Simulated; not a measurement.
# CoF2O2H4, BLYP: a self-consistent calculation at fixed positions

Program: an electronic-structure code (development build), plane waves with its own PAW datasets. The cell is a known structure type with other elements put in, at an estimated volume. It was generated, and needn't be a real material.

## Input

Lengths are in Å, energies in eV and positions fractional. Keys for the starting density, mixing and convergence are left out.

```yaml
crystal:
  lattice:
    - [3.220213, 3.797017, 0.0]
    - [3.220213, -3.797017, 0.0]
    - [0.421221, 0.0, -3.156889]
  atoms:
    - { symbol: Co, position: [0.0, 0.0, 0.0] }
    - { symbol: F, position: [0.2385, 0.2385, 0.4384] }
    - { symbol: F, position: [0.7615, 0.7615, 0.5616] }
    - { symbol: O, position: [0.2396, 0.7604, 0.0] }
    - { symbol: O, position: [0.7604, 0.2396, 0.0] }
    - { symbol: H, position: [0.399, 0.781, 0.861] }
    - { symbol: H, position: [0.219, 0.601, 0.139] }
    - { symbol: H, position: [0.601, 0.219, 0.139] }
    - { symbol: H, position: [0.781, 0.399, 0.861] }
kpoints:
  mp_grid: { grid: [4, 4, 6], shift: [0.0, 0.0, 0.0] }
magnetization:
  spin_polarized: false
scf:
  occupations: { method: fermi_dirac }
  lower_state_search: "off"
hamiltonian:
  pseudopotentials: { kind: paw }
  xc: blyp
basis:
  ecutwfc: 420
```

## Result

- Free energy: -7955.8095 eV per cell, -883.9788 eV per atom (its zero depends on the PAW datasets)
- Energy extrapolated to zero smearing: -7955.7264 eV per cell
- Valence electrons: 47
- k-points at the start of the run: 34
- Spin: not polarised

Electrons near each atom are the smooth valence density's integral over a sphere (radii in Å: Co 1.39, F 0.96, O 0.95, H 0.66). The spheres may overlap, only waves up to 11 Å⁻¹ are summed, and the values aren't ionic charges.

| Atom | Electrons |
|---|---|
| Co 1 | 16.96 |
| F 2 | 6.65 |
| F 3 | 6.65 |
| O 4 | 6.28 |
| O 5 | 6.28 |
| H 6 | 1.37 |
| H 7 | 1.37 |
| H 8 | 1.37 |
| H 9 | 1.37 |

Long-wave Fourier components of the smooth valence density, as its integral over the cell times exp(-iG·r), in electrons:

| h k l | d, Å | Re | Im |
|---|---|---|---|
| 0 1 0 | 4.887 | 15.6 | 0.00 |
| 1 0 0 | 4.887 | 15.6 | 0.00 |
| 1 -1 0 | 3.797 | 14.0 | 0.00 |
| 1 1 0 | 3.192 | 12.0 | 0.00 |
| 0 0 1 | 3.157 | 13.0 | 0.00 |
| 0 1 1 | 2.783 | 7.30 | 0.00 |
| 1 0 1 | 2.783 | 7.30 | 0.00 |
| 0 1 -1 | 2.537 | 14.9 | 0.00 |
| 1 0 -1 | 2.537 | 14.9 | 0.00 |
| 0 2 0 | 2.443 | -6.68 | 0.00 |
| 2 0 0 | 2.443 | -6.68 | 0.00 |
| 1 -1 1 | 2.428 | -6.21 | 0.00 |
| 1 -1 -1 | 2.428 | -6.21 | 0.00 |
| 1 1 1 | 2.409 | 28.3 | 0.00 |

This state isn't known to be the ground state.
